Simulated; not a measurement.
# Sm2OCu2, PBE: a self-consistent calculation at fixed positions

Program: an electronic-structure code (development build), plane waves with its own PAW datasets. The system is an isolated atom, molecule or cluster in a periodic box.

## Input

Lengths are in Å, energies in eV and positions fractional. Keys for the starting density, mixing and convergence are left out.

```yaml
crystal:
  lattice:
    - [11.192544, 0.0, 0.0]
    - [0.0, 9.941328, 0.0]
    - [0.0, 0.0, 11.328629]
  atoms:
    - { symbol: Sm, position: [0.489241606, 0.599753034, 0.336967092] }
    - { symbol: Sm, position: [0.570568342, 0.616009546, 0.663032908] }
    - { symbol: O, position: [0.504854014, 0.440173261, 0.503754296] }
    - { symbol: Cu, position: [0.341064128, 0.48530011, 0.542040192] }
    - { symbol: Cu, position: [0.658935872, 0.383990454, 0.474083947] }
kpoints:
  mp_grid: { grid: [1, 1, 1], shift: [0.0, 0.0, 0.0] }
magnetization:
  spin_polarized: false
scf:
  occupations: { method: gaussian, width: 0.0298 }
  lower_state_search: "off"
hamiltonian:
  pseudopotentials: { kind: paw }
  xc: pbe
basis:
  ecutwfc: 420
```

## Result

- Free energy: -30289.6732 eV per cell, -6057.9346 eV per atom (its zero depends on the PAW datasets)
- Energy extrapolated to zero smearing: -30289.6714 eV per cell
- Valence electrons: 76
- k-points at the start of the run: 1
- Spin: not polarised

Electrons near each atom are the smooth valence density's integral over a sphere (radii in Å: Sm 1.40, O 0.95, Cu 1.40). The spheres may overlap, only waves up to 11 Å⁻¹ are summed, and the values aren't ionic charges.

| Atom | Electrons |
|---|---|
| Sm 1 | 13.68 |
| Sm 2 | 13.64 |
| O 3 | 5.59 |
| Cu 4 | 18.34 |
| Cu 5 | 18.45 |

Long-wave Fourier components of the smooth valence density, as its integral over the cell times exp(-iG·r), in electrons:

| h k l | d, Å | Re | Im |
|---|---|---|---|
| 0 0 1 | 11.329 | -58.2 | 2.03 |
| 1 0 0 | 11.193 | -54.5 | 5.58 |
| 0 1 0 | 9.941 | -60.7 | 2.16 |
| 1 0 1 | 7.962 | 39.8 | -3.17 |
| 1 0 -1 | 7.962 | 38.6 | -3.09 |
| 0 1 1 | 7.472 | 45.1 | 4.55 |
| 0 1 -1 | 7.472 | 50.0 | 8.33 |
| 1 1 0 | 7.433 | 48.5 | -7.01 |
| 1 -1 0 | 7.433 | 37.7 | 6.95 |
| 1 1 1 | 6.215 | -39.2 | -7.97 |
| 1 1 -1 | 6.215 | -38.2 | 3.25 |
| 1 -1 1 | 6.215 | -27.5 | 5.11 |
| 1 -1 -1 | 6.215 | -22.6 | -5.99 |
| 0 0 2 | 5.664 | 26.0 | -3.35 |

This state isn't known to be the ground state.
